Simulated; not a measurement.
# CoFe, revPBE with spin-orbit coupling: a self-consistent calculation at fixed positions

Program: an electronic-structure code (development build), plane waves with its own PAW datasets. The cell is a known structure type with other elements put in, at an estimated volume. It was generated, and needn't be a real material.

## Input

Lengths are in Å, energies in eV and positions fractional. Keys for the starting density, mixing and convergence are left out.

```yaml
crystal:
  lattice:
    - [2.52392758, 0.0, 0.0]
    - [0.0, 2.52392758, 0.0]
    - [0.0, 0.0, 3.56937261]
  atoms:
    - { symbol: Co, position: [0.0, 0.0, 0.0], spin: 1.93, spin_axis: [0.0, 0.0, 1.0] }
    - { symbol: Fe, position: [0.5, 0.5, 0.5], spin: 2.58, spin_axis: [1.0, 0.0, 0.0] }
kpoints:
  mp_grid: { grid: [7, 7, 5], shift: [0.0, 0.0, 0.0] }
magnetization:
  noncollinear: true
  spin_orbit: true
scf:
  occupations: { method: methfessel_paxton, width: 0.1992 }
hamiltonian:
  pseudopotentials: { kind: paw_fr }
  xc: revpbe
basis:
  ecutwfc: 420
```

## Result

The moments were held by a constraint that the input above leaves out: spin_locking {"lock_directions": true}.

- Free energy: -9613.7091 eV per cell, -4806.8545 eV per atom (its zero depends on the PAW datasets)
- Energy extrapolated to zero smearing: -9613.7078 eV per cell
- Valence electrons: 33
- k-points at the start of the run: 72
- Spin: spinor wavefunctions
- Total spin moment of the cell: about (2.3, 0.0, 0.6) μB

Electrons near each atom are the smooth valence density's integral over a sphere (radii in Å: Co 1.39, Fe 1.40). The spheres may overlap, only waves up to 11 Å⁻¹ are summed, and the values aren't ionic charges. The spin moments are the program's own, under a smooth weight round each atom that overlaps its neighbours', so an atom can show some of a neighbour's spin and they needn't add up to the total.

| Atom | Electrons | Spin moment (x, y, z), μB |
|---|---|---|
| Co 1 | 16.98 | 0.04, 0.00, 0.64 |
| Fe 2 | 15.95 | 2.20, 0.00, 0.01 |

Long-wave Fourier components of the smooth valence density, as its integral over the cell times exp(-iG·r), in electrons:

| h k l | d, Å | Re | Im |
|---|---|---|---|
| 0 0 1 | 3.569 | 1.15 | 0.00 |
| 0 1 0 | 2.524 | 1.20 | 0.00 |
| 1 0 0 | 2.524 | 1.20 | 0.00 |
| 0 1 1 | 2.061 | 18.3 | 0.00 |
| 0 1 -1 | 2.061 | 18.3 | 0.00 |
| 1 0 1 | 2.061 | 18.3 | 0.00 |
| 1 0 -1 | 2.061 | 18.3 | 0.00 |
| 1 1 0 | 1.785 | 16.0 | 0.00 |
| 1 -1 0 | 1.785 | 16.0 | 0.00 |
| 0 0 2 | 1.785 | 16.0 | 0.00 |
| 1 1 1 | 1.596 | 1.16 | 0.00 |
| 1 1 -1 | 1.596 | 1.16 | 0.00 |
| 1 -1 1 | 1.596 | 1.16 | 0.00 |
| 1 -1 -1 | 1.596 | 1.16 | 0.00 |
